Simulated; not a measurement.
# O2S2La2Cu2, r2SCAN: a self-consistent calculation at fixed positions

Program: an electronic-structure code (development build), plane waves with its own PAW datasets. The cell is strained, with displaced atoms. It was generated, and needn't be a real material.

## Input

Lengths are in Å, energies in eV and positions fractional. Keys for the starting density, mixing and convergence are left out.

```yaml
crystal:
  lattice:
    - [3.977759, 0.027611, 0.02843]
    - [0.027611, 3.948161, -0.009688]
    - [0.060594, -0.020648, 8.516081]
  atoms:
    - { symbol: O, position: [0.271327, 0.786916, 0.990888] }
    - { symbol: O, position: [0.736481, 0.219762, 0.00554] }
    - { symbol: S, position: [0.225701, 0.225347, 0.668606] }
    - { symbol: S, position: [0.739036, 0.771606, 0.346967] }
    - { symbol: La, position: [0.268772, 0.290961, 0.157784] }
    - { symbol: La, position: [0.786008, 0.753056, 0.858806] }
    - { symbol: Cu, position: [0.205962, 0.806257, 0.49449] }
    - { symbol: Cu, position: [0.772734, 0.227829, 0.499883] }
kpoints:
  mp_grid: { grid: [5, 5, 2], shift: [0.5, 0.0, 0.0] }
magnetization:
  spin_polarized: true
scf:
  occupations: { method: cold, width: 0.1415 }
hamiltonian:
  pseudopotentials: { kind: paw }
  xc: r2scan
basis:
  ecutwfc: 500
```

## Result

- Free energy: -28752.7770 eV per cell, -3594.0971 eV per atom (its zero depends on the PAW datasets)
- Energy extrapolated to zero smearing: -28752.7770 eV per cell
- Valence electrons: 84
- k-points at the start of the run: 26
- Spin: collinear, with every site's spin moment under 0.01 μB

Electrons near each atom are the smooth valence density's integral over a sphere (radii in Å: O 0.95, S 1.32, La 1.40, Cu 1.40). The spheres may overlap, only waves up to 11 Å⁻¹ are summed, and the values aren't ionic charges.

| Atom | Electrons |
|---|---|
| O 1 | 5.77 |
| O 2 | 5.77 |
| S 3 | 5.49 |
| S 4 | 5.55 |
| La 5 | 8.24 |
| La 6 | 8.37 |
| Cu 7 | 18.81 |
| Cu 8 | 18.76 |

Long-wave Fourier components of the smooth valence density, as the integral over the cell of the density times exp(-iG·r), in electrons:

| h k l | d, Å | Re | Im |
|---|---|---|---|
| 0 0 1 | 8.515 | -19.4 | -0.77 |
| 0 0 2 | 4.258 | 36.2 | 2.17 |
| 1 0 0 | 3.977 | 6.57 | 0.41 |
| 0 1 0 | 3.948 | 9.77 | -0.68 |
| 1 0 1 | 3.623 | -9.94 | 1.65 |
| 0 1 -1 | 3.588 | -4.22 | -0.06 |
| 1 0 -1 | 3.584 | -4.82 | -2.23 |
| 0 1 1 | 3.575 | -9.15 | 2.18 |
| 1 0 2 | 2.927 | -5.07 | 2.68 |
| 0 1 -2 | 2.902 | 22.2 | -1.07 |
| 0 1 2 | 2.888 | -4.24 | 1.60 |
| 1 0 -2 | 2.886 | 14.5 | 0.65 |
| 0 0 3 | 2.838 | -21.8 | -0.86 |
| 1 1 0 | 2.822 | 25.2 | 0.10 |

This state isn't known to be the ground state.
